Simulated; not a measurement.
# MnKCs2F6, a composed functional: a self-consistent calculation at fixed positions

Program: an electronic-structure code (development build), plane waves with its own PAW datasets. The cell is a slab in vacuum. It was generated, and needn't be a real material.

## Input

Lengths are in Å, energies in eV and positions fractional. Keys for the starting density, mixing and convergence are left out.

```yaml
crystal:
  lattice:
    - [6.401848, 0.0, 0.0]
    - [3.181547, 5.511484, 0.0]
    - [0.0, 0.0, 16.223994]
  atoms:
    - { symbol: Mn, position: [0.072024, 0.068584, 0.073897] }
    - { symbol: K, position: [0.740592, 0.748855, 0.232724] }
    - { symbol: Cs, position: [0.413331, 0.423584, 0.16579] }
    - { symbol: Cs, position: [0.756704, 0.753674, 0.000814] }
    - { symbol: F, position: [0.798622, 0.215851, 0.005581] }
    - { symbol: F, position: [0.370672, 0.927939, 0.151342] }
    - { symbol: F, position: [0.921641, 0.945098, 0.13862] }
    - { symbol: F, position: [0.241531, 0.215781, 0.003235] }
    - { symbol: F, position: [0.926179, 0.354013, 0.147303] }
    - { symbol: F, position: [0.226297, 0.775169, 0.000549] }
kpoints:
  mp_grid: { grid: [3, 3, 1], shift: [0.0, 0.5, 0.0] }
magnetization:
  spin_polarized: true
scf:
  occupations: { method: fermi_dirac }
hamiltonian:
  pseudopotentials: { kind: paw }
  xc: { exchange: rpbe, correlation: lyp }
basis:
  ecutwfc: 420
```

## Result

- Free energy: -21676.7300 eV per cell, -2167.6730 eV per atom (its zero depends on the PAW datasets)
- Energy extrapolated to zero smearing: -21676.6527 eV per cell
- Valence electrons: 84
- k-points at the start of the run: 5
- Spin: collinear
- Total spin moment of the cell: about 3.9 μB

Electrons near each atom are the smooth valence density's integral over a sphere (radii in Å: Mn 1.40, K 1.40, Cs 1.40, F 0.96). The spheres may overlap, only waves up to 11 Å⁻¹ are summed, and the values aren't ionic charges. The spin moments are the program's own, from other spheres that don't overlap.

| Atom | Electrons | Spin moment, μB |
|---|---|---|
| Mn 1 | 14.87 | 3.11 |
| K 2 | 7.85 | 0.00 |
| Cs 3 | 6.67 | 0.00 |
| Cs 4 | 6.69 | 0.00 |
| F 5 | 6.68 | 0.06 |
| F 6 | 6.69 | 0.02 |
| F 7 | 6.74 | 0.04 |
| F 8 | 6.63 | 0.01 |
| F 9 | 6.71 | 0.04 |
| F 10 | 6.65 | 0.05 |

Long-wave Fourier components of the smooth valence density, as its integral over the cell times exp(-iG·r), in electrons:

| h k l | d, Å | Re | Im |
|---|---|---|---|
| 0 0 1 | 16.224 | 61.0 | -39.5 |
| 0 0 2 | 8.112 | 19.8 | -40.2 |
| 1 0 0 | 5.544 | 16.7 | -1.23 |
| 1 1 0 | 5.527 | 6.12 | -15.2 |
| 0 1 0 | 5.511 | 18.4 | -1.51 |
| 0 0 3 | 5.408 | 1.46 | -14.6 |
| 1 0 1 | 5.247 | 18.6 | -11.6 |
| 1 0 -1 | 5.247 | 13.0 | 0.17 |
| 1 1 1 | 5.232 | 2.60 | -12.8 |
| 1 1 -1 | 5.232 | 16.9 | -12.6 |
| 0 1 1 | 5.219 | 18.5 | -12.9 |
| 0 1 -1 | 5.219 | 14.8 | 1.22 |
| 1 0 2 | 4.577 | 7.85 | -21.2 |
| 1 0 -2 | 4.577 | 15.1 | 2.35 |

This state isn't known to be the ground state.
